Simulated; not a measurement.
# S4Nb2La2, LDA with spin-orbit coupling: a self-consistent calculation at fixed positions

Program: an electronic-structure code (development build), plane waves with its own PAW datasets. The cell is a known structure type with other elements put in, at an estimated volume. It was generated, and needn't be a real material.

## Input

Lengths are in Å, energies in eV and positions fractional. Keys for the starting density, mixing and convergence are left out.

```yaml
crystal:
  lattice:
    - [1.78364918, 3.08937033, 0.0]
    - [-1.78364918, 3.08937033, 0.0]
    - [0.0, 0.0, 15.38834844]
  atoms:
    - { symbol: S, position: [0.3333, 0.3334, 0.142] }
    - { symbol: S, position: [0.6666, 0.6667, 0.642] }
    - { symbol: S, position: [0.3333, 0.3334, 0.358] }
    - { symbol: S, position: [0.6667, 0.6667, 0.858] }
    - { symbol: Nb, position: [0.0, 0.0, 0.25], spin: 1, spin_axis: [0.0, 0.0, 1.0] }
    - { symbol: Nb, position: [0.0, 0.0, 0.75], spin: 1, spin_axis: [0.0, 0.0, 1.0] }
    - { symbol: La, position: [0.0, 0.0, 0.0] }
    - { symbol: La, position: [0.0, 0.0, 0.5] }
kpoints:
  mp_grid: { grid: [6, 6, 2], shift: [0.0, 0.0, 0.0] }
magnetization:
  noncollinear: true
  spin_orbit: true
scf:
  occupations: { method: cold, width: 0.0503 }
hamiltonian:
  pseudopotentials: { kind: paw_fr }
  xc: lda
basis:
  ecutwfc: 420
```

## Result

- Free energy: -24538.6462 eV per cell, -3067.3308 eV per atom (its zero depends on the PAW datasets)
- Energy extrapolated to zero smearing: -24538.6461 eV per cell
- Valence electrons: 72
- k-points at the start of the run: 42
- Spin: spinor wavefunctions, with every site's spin moment under 0.01 μB

Electrons near each atom are the smooth valence density's integral over a sphere (radii in Å: S 1.32, Nb 1.40, La 1.40). The spheres may overlap, only waves up to 11 Å⁻¹ are summed, and the values aren't ionic charges.

| Atom | Electrons |
|---|---|
| S 1 | 5.39 |
| S 2 | 5.39 |
| S 3 | 5.39 |
| S 4 | 5.39 |
| Nb 5 | 11.13 |
| Nb 6 | 11.13 |
| La 7 | 8.34 |
| La 8 | 8.34 |

Long-wave Fourier components of the smooth valence density, as its integral over the cell times exp(-iG·r), in electrons:

| h k l | d, Å | Re | Im |
|---|---|---|---|
| 0 0 2 | 7.694 | -9.16 | 0.00 |
| 0 0 4 | 3.847 | 15.2 | 0.00 |
| 0 1 0 | 3.089 | 16.7 | 0.00 |
| 1 0 0 | 3.089 | 16.7 | 0.00 |
| 1 1 0 | 3.089 | 16.7 | 0.00 |
| 0 1 1 | 3.029 | -7.04 | 0.00 |
| 0 1 -1 | 3.029 | 7.04 | 0.00 |
| 1 0 1 | 3.029 | -7.04 | 0.00 |
| 1 0 -1 | 3.029 | 7.04 | 0.00 |
| 1 1 1 | 3.029 | 7.04 | 0.00 |
| 1 1 -1 | 3.029 | -7.04 | 0.00 |
| 0 1 2 | 2.867 | -4.39 | 0.00 |
| 0 1 -2 | 2.867 | -4.39 | 0.00 |
| 1 0 2 | 2.867 | -4.39 | 0.00 |

This state isn't known to be the ground state.
